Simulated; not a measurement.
# Al2H6, r2SCAN: a self-consistent calculation at fixed positions

Program: an electronic-structure code (development build), plane waves with its own PAW datasets. The cell is strained, with displaced atoms. It was generated, and needn't be a real material.

## Input

Lengths are in Å, energies in eV and positions fractional. Keys for the starting density, mixing and convergence are left out.

```yaml
crystal:
  lattice:
    - [2.309048, 3.871011, -0.020869]
    - [-2.044296, 3.718157, -0.019842]
    - [-0.089158, -2.550508, 3.775139]
  atoms:
    - { symbol: Al, position: [0.047834, 0.998927, 0.018721] }
    - { symbol: Al, position: [0.477631, 0.467787, 0.444113] }
    - { symbol: H, position: [0.876867, 0.552928, 0.715896] }
    - { symbol: H, position: [0.227341, 0.908642, 0.73986] }
    - { symbol: H, position: [0.630813, 0.239294, 0.745407] }
    - { symbol: H, position: [0.127553, 0.322352, 0.230942] }
    - { symbol: H, position: [0.730812, 0.109255, 0.238905] }
    - { symbol: H, position: [0.370467, 0.715878, 0.287158] }
kpoints:
  mp_grid: { grid: [5, 5, 5], shift: [0.0, 0.5, 0.0] }
magnetization:
  spin_polarized: false
scf:
  occupations: { method: fermi_dirac, width: 0.044 }
  lower_state_search: "off"
hamiltonian:
  pseudopotentials: { kind: paw }
  xc: r2scan
basis:
  ecutwfc: 500
```

## Result

- Free energy: -1174.6301 eV per cell, -146.8288 eV per atom (its zero depends on the PAW datasets)
- Energy extrapolated to zero smearing: -1174.6301 eV per cell
- Valence electrons: 12
- k-points at the start of the run: 63
- Spin: not polarised

Electrons near each atom are the smooth valence density's integral over a sphere (radii in Å: Al 1.40, H 0.66). The spheres may overlap, only waves up to 11 Å⁻¹ are summed, and the values aren't ionic charges.

| Atom | Electrons |
|---|---|
| Al 1 | 2.67 |
| Al 2 | 2.99 |
| H 3 | 0.71 |
| H 4 | 0.75 |
| H 5 | 0.75 |
| H 6 | 0.89 |
| H 7 | 0.77 |
| H 8 | 0.89 |

Long-wave Fourier components of the smooth valence density, as its integral over the cell times exp(-iG·r), in electrons:

| h k l | d, Å | Re | Im |
|---|---|---|---|
| 0 0 1 | 3.761 | -0.27 | -0.35 |
| 1 0 0 | 3.670 | 0.00 | -0.31 |
| 1 1 -1 | 3.602 | -0.57 | 0.05 |
| 0 1 0 | 3.476 | 0.06 | -0.75 |
| 1 0 -1 | 3.210 | 1.92 | -0.47 |
| 1 1 0 | 3.129 | 1.71 | -0.33 |
| 0 1 -1 | 3.078 | 1.52 | -0.28 |
| 1 0 1 | 2.277 | -0.55 | 0.16 |
| 1 1 -2 | 2.274 | -0.68 | -0.37 |
| 2 1 -1 | 2.253 | -1.28 | -0.40 |
| 0 1 1 | 2.229 | -0.25 | -0.33 |
| 1 -1 0 | 2.173 | -1.56 | 0.06 |
| 1 2 -1 | 2.120 | -2.08 | -0.83 |
| 1 0 -2 | 1.957 | -0.29 | 0.48 |

This state isn't known to be the ground state.
